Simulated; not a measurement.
# Ru4Nd2, PBE: a self-consistent calculation at fixed positions

Program: an electronic-structure code (development build), plane waves with its own PAW datasets. The cell is strained, with displaced atoms. It was generated, and needn't be a real material.

## Input

Lengths are in Å, energies in eV and positions fractional. Keys for the starting density, mixing and convergence are left out.

```yaml
crystal:
  lattice:
    - [-0.110846, 3.922198, 3.741945]
    - [3.816877, -0.047576, 3.678675]
    - [3.858361, 3.900412, -0.08906]
  atoms:
    - { symbol: Ru, position: [0.596229, 0.636538, 0.621378] }
    - { symbol: Ru, position: [0.08931, 0.61108, 0.625842] }
    - { symbol: Ru, position: [0.597072, 0.608613, 0.143502] }
    - { symbol: Ru, position: [0.665925, 0.162802, 0.611082] }
    - { symbol: Nd, position: [0.973157, 0.002082, 0.007498] }
    - { symbol: Nd, position: [0.244446, 0.252325, 0.236066] }
kpoints:
  mp_grid: { grid: [4, 4, 4], shift: [0.0, 0.5, 0.0] }
magnetization:
  spin_polarized: false
scf:
  occupations: { method: gaussian, width: 0.0282 }
  lower_state_search: "off"
hamiltonian:
  pseudopotentials: { kind: paw }
  xc: pbe
basis:
  ecutwfc: 420
```

## Result

- Free energy: -38174.1661 eV per cell, -6362.3610 eV per atom (its zero depends on the PAW datasets)
- Energy extrapolated to zero smearing: -38174.1582 eV per cell
- Valence electrons: 92
- k-points at the start of the run: 32
- Spin: not polarised

Electrons near each atom are the smooth valence density's integral over a sphere (radii in Å: Ru 1.40, Nd 1.40). The spheres may overlap, only waves up to 11 Å⁻¹ are summed, and the values aren't ionic charges.

| Atom | Electrons |
|---|---|
| Ru 1 | 15.21 |
| Ru 2 | 15.08 |
| Ru 3 | 15.13 |
| Ru 4 | 15.23 |
| Nd 5 | 11.64 |
| Nd 6 | 11.66 |

Long-wave Fourier components of the smooth valence density, as its integral over the cell times exp(-iG·r), in electrons:

| h k l | d, Å | Re | Im |
|---|---|---|---|
| 1 0 0 | 4.531 | -6.56 | 10.6 |
| 0 0 1 | 4.499 | -9.38 | 5.83 |
| 0 1 0 | 4.430 | -11.6 | 5.08 |
| 1 1 1 | 4.359 | -8.63 | -5.48 |
| 1 0 1 | 3.935 | -2.88 | 0.14 |
| 0 1 1 | 3.890 | 2.29 | -1.23 |
| 1 1 0 | 3.753 | 6.24 | -0.30 |
| 1 -1 0 | 2.792 | 11.4 | 3.19 |
| 1 0 -1 | 2.756 | 11.3 | -5.29 |
| 1 1 2 | 2.742 | 10.5 | -0.46 |
| 0 1 -1 | 2.725 | 11.8 | 0.50 |
| 2 1 1 | 2.706 | 10.2 | -7.25 |
| 1 2 1 | 2.648 | 11.5 | 11.1 |
| 1 -1 -1 | 2.377 | 15.1 | 16.1 |

This state isn't known to be the ground state.
